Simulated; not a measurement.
# Al3Y3Ga2Ni, PBE: a self-consistent calculation at fixed positions

Program: an electronic-structure code (development build), plane waves with its own PAW datasets. The cell is a known structure type with other elements put in, at an estimated volume. It was generated, and needn't be a real material.

## Input

Lengths are in Å, energies in eV and positions fractional. Keys for the starting density, mixing and convergence are left out.

```yaml
crystal:
  lattice:
    - [7.060228, 0.0, 0.0]
    - [0.0, 7.060228, 0.0]
    - [0.0, 0.0, 4.223577]
  atoms:
    - { symbol: Al, position: [0.2268, 0.0, 0.5] }
    - { symbol: Al, position: [0.7732, 0.7732, 0.5] }
    - { symbol: Al, position: [0.0, 0.2268, 0.5] }
    - { symbol: "Y", position: [0.5963, 0.0, 0.0] }
    - { symbol: "Y", position: [0.4037, 0.4037, 0.0] }
    - { symbol: "Y", position: [0.0, 0.5963, 0.0] }
    - { symbol: Ga, position: [0.33333, 0.66667, 0.5] }
    - { symbol: Ga, position: [0.66667, 0.33333, 0.5] }
    - { symbol: Ni, position: [0.0, 0.0, 0.0] }
kpoints:
  mp_grid: { grid: [3, 3, 4], shift: [0.5, 0.5, 0.0] }
magnetization:
  spin_polarized: false
scf:
  occupations: { method: fermi_dirac }
  lower_state_search: "off"
hamiltonian:
  pseudopotentials: { kind: paw }
  xc: pbe
basis:
  ecutwfc: 420
```

## Result

- Free energy: -26564.1953 eV per cell, -2951.5773 eV per atom (its zero depends on the PAW datasets)
- Energy extrapolated to zero smearing: -26564.0626 eV per cell
- Valence electrons: 86
- k-points at the start of the run: 12
- Spin: not polarised

Electrons near each atom are the smooth valence density's integral over a sphere (radii in Å: Al 1.40, Y 1.40, Ga 1.40, Ni 1.38). The spheres may overlap, only waves up to 11 Å⁻¹ are summed, and the values aren't ionic charges.

| Atom | Electrons |
|---|---|
| Al 1 | 2.15 |
| Al 2 | 1.98 |
| Al 3 | 2.15 |
| Y 4 | 8.88 |
| Y 5 | 8.96 |
| Y 6 | 8.88 |
| Ga 7 | 12.03 |
| Ga 8 | 12.03 |
| Ni 9 | 17.43 |

Long-wave Fourier components of the smooth valence density, as its integral over the cell times exp(-iG·r), in electrons:

| h k l | d, Å | Re | Im |
|---|---|---|---|
| 0 1 0 | 7.060 | 1.92 | 0.04 |
| 1 0 0 | 7.060 | 1.92 | 0.04 |
| 1 1 0 | 4.992 | 27.1 | 13.9 |
| 1 -1 0 | 4.992 | 2.02 | 0.00 |
| 0 0 1 | 4.224 | 11.8 | 0.00 |
| 0 1 1 | 3.624 | 19.5 | 0.07 |
| 0 1 -1 | 3.624 | 19.5 | 0.07 |
| 1 0 1 | 3.624 | 19.5 | 0.07 |
| 1 0 -1 | 3.624 | 19.5 | 0.07 |
| 0 2 0 | 3.530 | 14.4 | 0.02 |
| 2 0 0 | 3.530 | 14.4 | 0.02 |
| 1 1 1 | 3.224 | -11.5 | 12.8 |
| 1 1 -1 | 3.224 | -11.5 | 12.8 |
| 1 -1 1 | 3.224 | 19.0 | 0.00 |

This state isn't known to be the ground state.
